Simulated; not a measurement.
# Se4As4Li3Sr, a composed functional: a self-consistent calculation at fixed positions

Program: an electronic-structure code (development build), plane waves with its own PAW datasets. The cell is a crystal's, with a point defect. It was generated, and needn't be a real material.

## Input

Lengths are in Å, energies in eV and positions fractional. Keys for the starting density, mixing and convergence are left out.

```yaml
crystal:
  lattice:
    - [3.786685, -0.022181, -0.013604]
    - [-0.022184, 3.790086, -0.001126]
    - [-0.05948, -0.004922, 16.391401]
  atoms:
    - { symbol: Se, position: [0.269873, 0.741016, 0.176582] }
    - { symbol: Se, position: [0.273678, 0.842058, 0.691403] }
    - { symbol: Se, position: [0.748653, 0.246946, 0.807372] }
    - { symbol: Se, position: [0.788236, 0.213647, 0.312256] }
    - { symbol: As, position: [0.239746, 0.296361, 0.01694] }
    - { symbol: As, position: [0.258146, 0.247902, 0.492228] }
    - { symbol: As, position: [0.771543, 0.743586, 0.993165] }
    - { symbol: As, position: [0.748089, 0.777333, 0.490035] }
    - { symbol: Li, position: [0.247553, 0.710483, 0.366198] }
    - { symbol: Li, position: [0.216792, 0.707286, 0.857388] }
    - { symbol: Sr, position: [0.707989, 0.255245, 0.633059] }
    - { symbol: Li, position: [0.762134, 0.252245, 0.135431] }
kpoints:
  mp_grid: { grid: [5, 5, 2], shift: [0.0, 0.5, 0.5] }
magnetization:
  spin_polarized: false
scf:
  occupations: { method: fermi_dirac }
  lower_state_search: "off"
hamiltonian:
  pseudopotentials: { kind: paw }
  xc: { exchange: { rpbe: 0.26, rpw86: 0.74 }, correlation: lyp }
basis:
  ecutwfc: 420
```

## Result

- Free energy: -45700.0556 eV per cell, -3808.3380 eV per atom (its zero depends on the PAW datasets)
- Energy extrapolated to zero smearing: -45699.9155 eV per cell
- Valence electrons: 143
- k-points at the start of the run: 25
- Spin: not polarised

Electrons near each atom are the smooth valence density's integral over a sphere (radii in Å: Se 1.40, As 1.40, Li 1.40, Sr 1.40). The spheres may overlap, only waves up to 11 Å⁻¹ are summed, and the values aren't ionic charges.

| Atom | Electrons |
|---|---|
| Se 1 | 14.79 |
| Se 2 | 15.21 |
| Se 3 | 14.90 |
| Se 4 | 14.78 |
| As 5 | 13.97 |
| As 6 | 14.08 |
| As 7 | 13.95 |
| As 8 | 14.09 |
| Li 9 | 2.68 |
| Li 10 | 2.63 |
| Sr 11 | 8.46 |
| Li 12 | 2.73 |

Long-wave Fourier components of the smooth valence density, as its integral over the cell times exp(-iG·r), in electrons:

| h k l | d, Å | Re | Im |
|---|---|---|---|
| 0 0 1 | 16.391 | -3.85 | 3.28 |
| 0 0 2 | 8.195 | 11.1 | -6.29 |
| 0 0 3 | 5.464 | 2.78 | -8.83 |
| 0 0 4 | 4.098 | 32.5 | 2.40 |
| 0 1 0 | 3.790 | 6.21 | -5.41 |
| 1 0 0 | 3.786 | 0.09 | 3.56 |
| 1 0 -1 | 3.695 | 7.29 | 0.53 |
| 0 1 -1 | 3.693 | -12.4 | 0.53 |
| 0 1 1 | 3.692 | -6.34 | 9.67 |
| 1 0 1 | 3.683 | -0.94 | -7.56 |
| 1 0 -2 | 3.447 | 27.4 | -7.21 |
| 0 1 -2 | 3.441 | -25.2 | 4.96 |
| 0 1 2 | 3.439 | 9.72 | 1.43 |
| 1 0 2 | 3.428 | -23.9 | 4.60 |

This state isn't known to be the ground state.
